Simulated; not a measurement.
# MnNbF6, r2SCAN: a self-consistent calculation at fixed positions

Program: an electronic-structure code (development build), plane waves with its own PAW datasets. The cell is strained, with displaced atoms. It was generated, and needn't be a real material.

## Input

Lengths are in Å, energies in eV and positions fractional. Keys for the starting density, mixing and convergence are left out.

```yaml
crystal:
  lattice:
    - [5.128662, -0.011962, 0.116657]
    - [-2.57469, 4.800221, -0.170326]
    - [0.110883, -3.311424, 4.96225]
  atoms:
    - { symbol: Mn, position: [0.49536, 0.989825, 0.488671] }
    - { symbol: Nb, position: [0.006851, 0.006159, 0.998756] }
    - { symbol: F, position: [0.336365, 0.478521, 0.240051] }
    - { symbol: F, position: [0.759204, 0.104174, 0.244872] }
    - { symbol: F, position: [0.140037, 0.901191, 0.245025] }
    - { symbol: F, position: [0.656936, 0.527048, 0.762241] }
    - { symbol: F, position: [0.245194, 0.897765, 0.757859] }
    - { symbol: F, position: [0.859416, 0.095382, 0.757646] }
kpoints:
  mp_grid: { grid: [4, 5, 4], shift: [0.5, 0.0, 0.0] }
magnetization:
  spin_polarized: true
scf:
  occupations: { method: fermi_dirac }
hamiltonian:
  pseudopotentials: { kind: paw }
  xc: r2scan
basis:
  ecutwfc: 500
```

## Result

- Free energy: -13333.5438 eV per cell, -1666.6930 eV per atom (its zero depends on the PAW datasets)
- Energy extrapolated to zero smearing: -13333.5316 eV per cell
- Valence electrons: 70
- k-points at the start of the run: 40
- Spin: collinear
- Total spin moment of the cell: about -4.0 μB

Electrons near each atom are the smooth valence density's integral over a sphere (radii in Å: Mn 1.40, Nb 1.40, F 0.96). The spheres may overlap, only waves up to 11 Å⁻¹ are summed, and the values aren't ionic charges. The spin moments are the program's own, from other spheres that don't overlap.

| Atom | Electrons | Spin moment, μB |
|---|---|---|
| Mn 1 | 14.04 | -4.19 |
| Nb 2 | 11.92 | 0.42 |
| F 3 | 6.80 | 0.00 |
| F 4 | 6.80 | -0.03 |
| F 5 | 6.76 | -0.01 |
| F 6 | 6.77 | 0.00 |
| F 7 | 6.80 | -0.02 |
| F 8 | 6.76 | 0.00 |

Long-wave Fourier components of the smooth valence density, as the integral over the cell of the density times exp(-iG·r), in electrons:

| h k l | d, Å | Re | Im |
|---|---|---|---|
| 0 0 1 | 4.880 | -1.05 | -0.82 |
| 0 1 -1 | 4.617 | -0.90 | -0.42 |
| 1 0 0 | 4.333 | -1.39 | -0.84 |
| 1 -1 0 | 4.251 | -1.06 | 0.73 |
| 1 -1 1 | 3.958 | 27.3 | 0.84 |
| 0 1 0 | 3.925 | 27.5 | 0.69 |
| 1 0 -1 | 3.814 | 27.0 | -0.44 |
| 0 1 -2 | 2.976 | 10.1 | -1.56 |
| 1 0 1 | 2.866 | 9.47 | 0.47 |
| 1 -1 -1 | 2.764 | 10.2 | -1.49 |
| 1 -2 1 | 2.714 | 2.13 | -0.13 |
| 1 1 -1 | 2.707 | 1.84 | -0.26 |
| 2 -1 0 | 2.562 | 2.17 | 0.09 |
| 1 -1 2 | 2.529 | -4.52 | -1.19 |

This state isn't known to be the ground state.
